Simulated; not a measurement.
# Rh2Mn2, r2SCAN: a self-consistent calculation at fixed positions

Program: an electronic-structure code (development build), plane waves with its own PAW datasets. The cell is strained, with displaced atoms. It was generated, and needn't be a real material.

## Input

Lengths are in Å, energies in eV and positions fractional. Keys for the starting density, mixing and convergence are left out.

```yaml
crystal:
  lattice:
    - [3.030947, -0.007762, -3.112811]
    - [-0.010552, 3.014695, -0.002789]
    - [3.062442, -0.013341, 3.144305]
  atoms:
    - { symbol: Rh, position: [0.991927, 0.516671, 0.495061] }
    - { symbol: Rh, position: [0.495736, 0.469543, 0.019538] }
    - { symbol: Mn, position: [0.069451, 0.018256, 0.978334] }
    - { symbol: Mn, position: [0.515808, 0.980809, 0.451776] }
kpoints:
  mp_grid: { grid: [4, 6, 4], shift: [0.5, 0.5, 0.5] }
magnetization:
  spin_polarized: false
scf:
  occupations: { method: fermi_dirac }
  lower_state_search: "off"
hamiltonian:
  pseudopotentials: { kind: paw }
  xc: r2scan
basis:
  ecutwfc: 500
```

## Result

- Free energy: -20635.3419 eV per cell, -5158.8355 eV per atom (its zero depends on the PAW datasets)
- Energy extrapolated to zero smearing: -20635.1758 eV per cell
- Valence electrons: 64
- k-points at the start of the run: 48
- Spin: not polarised

Electrons near each atom are the smooth valence density's integral over a sphere (radii in Å: Rh 1.40, Mn 1.40). The spheres may overlap, only waves up to 11 Å⁻¹ are summed, and the values aren't ionic charges.

| Atom | Electrons |
|---|---|
| Rh 1 | 16.26 |
| Rh 2 | 16.42 |
| Mn 3 | 14.64 |
| Mn 4 | 14.63 |

Long-wave Fourier components of the smooth valence density, as its integral over the cell times exp(-iG·r), in electrons:

| h k l | d, Å | Re | Im |
|---|---|---|---|
| 0 0 1 | 4.388 | 0.34 | -4.11 |
| 1 0 0 | 4.343 | -1.10 | -3.71 |
| 1 0 -1 | 3.128 | -3.27 | -11.9 |
| 1 0 1 | 3.046 | -1.32 | -0.84 |
| 0 1 0 | 3.015 | -0.55 | -0.86 |
| 0 1 -1 | 2.492 | 0.22 | -4.60 |
| 1 -1 0 | 2.481 | -0.29 | -3.72 |
| 0 1 1 | 2.478 | 0.80 | -4.83 |
| 1 1 0 | 2.472 | -1.53 | -2.54 |
| 0 0 2 | 2.194 | 29.4 | 5.45 |
| 1 1 -1 | 2.173 | 28.5 | -5.50 |
| 2 0 0 | 2.172 | 27.9 | -6.60 |
| 1 -1 -1 | 2.169 | 29.0 | -6.97 |
| 1 -1 1 | 2.150 | 30.1 | -1.54 |

This state isn't known to be the ground state.
